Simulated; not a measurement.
# F12Co2Sn2, PBE: a self-consistent calculation at fixed positions

Program: an electronic-structure code (development build), plane waves with its own PAW datasets. The cell is strained, with displaced atoms. It was generated, and needn't be a real material.

## Input

Lengths are in Å, energies in eV and positions fractional. Keys for the starting density, mixing and convergence are left out.

```yaml
crystal:
  lattice:
    - [5.314579, 2.971299, -4.564239]
    - [-2.586689, 4.312996, -0.01404]
    - [2.495276, 1.370443, 4.307824]
  atoms:
    - { symbol: F, position: [0.083603, 0.892909, 0.321594] }
    - { symbol: F, position: [0.594014, 0.394439, 0.841557] }
    - { symbol: F, position: [0.389755, 0.810355, 0.637925] }
    - { symbol: F, position: [0.890231, 0.29607, 0.135518] }
    - { symbol: F, position: [0.283396, 0.292045, 0.511717] }
    - { symbol: F, position: [0.787651, 0.794831, 0.029579] }
    - { symbol: F, position: [0.410027, 0.609002, 0.156386] }
    - { symbol: F, position: [0.908422, 0.08633, 0.660293] }
    - { symbol: F, position: [0.11568, 0.699576, 0.877429] }
    - { symbol: F, position: [0.631216, 0.19743, 0.372815] }
    - { symbol: F, position: [0.219998, 0.196504, 0.983874] }
    - { symbol: F, position: [0.72507, 0.689398, 0.479116] }
    - { symbol: Co, position: [0.996243, 0.494769, 0.506146] }
    - { symbol: Co, position: [0.506513, 0.995429, 0.986937] }
    - { symbol: Sn, position: [0.002151, 0.993408, 0.984747] }
    - { symbol: Sn, position: [0.501088, 0.498414, 0.493949] }
kpoints:
  mp_grid: { grid: [3, 4, 4], shift: [0.0, 0.5, 0.0] }
magnetization:
  spin_polarized: false
scf:
  occupations: { method: fermi_dirac }
  lower_state_search: "off"
hamiltonian:
  pseudopotentials: { kind: paw }
  xc: pbe
basis:
  ecutwfc: 420
```

## Result

- Free energy: -31994.1389 eV per cell, -1999.6337 eV per atom (its zero depends on the PAW datasets)
- Energy extrapolated to zero smearing: -31993.8394 eV per cell
- Valence electrons: 146
- k-points at the start of the run: 24
- Spin: not polarised

Electrons near each atom are the smooth valence density's integral over a sphere (radii in Å: F 0.96, Co 1.39, Sn 1.40). The spheres may overlap, only waves up to 11 Å⁻¹ are summed, and the values aren't ionic charges.

| Atom | Electrons |
|---|---|
| F 1 | 6.75 |
| F 2 | 6.70 |
| F 3 | 6.72 |
| F 4 | 6.73 |
| F 5 | 6.71 |
| F 6 | 6.73 |
| F 7 | 6.72 |
| F 8 | 6.76 |
| F 9 | 6.79 |
| F 10 | 6.71 |
| F 11 | 6.72 |
| F 12 | 6.71 |
| Co 13 | 15.61 |
| Co 14 | 15.66 |
| Sn 15 | 13.76 |
| Sn 16 | 13.16 |

Long-wave Fourier components of the smooth valence density, as the integral over the cell of the density times exp(-iG·r), in electrons:

| h k l | d, Å | Re | Im |
|---|---|---|---|
| 1 0 0 | 7.594 | 1.11 | 1.83 |
| 0 0 1 | 5.153 | 0.95 | 1.08 |
| 0 1 0 | 5.026 | 0.99 | 0.77 |
| 1 0 -1 | 4.388 | -5.21 | -0.70 |
| 1 -1 0 | 4.239 | 3.78 | -0.73 |
| 1 0 1 | 4.150 | 2.07 | -2.34 |
| 1 1 0 | 4.146 | 4.59 | -0.32 |
| 2 0 0 | 3.797 | 36.4 | 0.25 |
| 0 1 -1 | 3.643 | 38.8 | 0.19 |
| 0 1 1 | 3.554 | 35.2 | 4.47 |
| 1 1 -1 | 3.317 | 0.88 | 2.29 |
| 1 -1 -1 | 3.294 | -0.47 | 1.90 |
| 1 -1 1 | 3.253 | 0.51 | -1.21 |
| 1 1 1 | 3.150 | 0.93 | -0.28 |

This state isn't known to be the ground state. Spin polarisation was switched off, and a magnetic state may lie much lower.
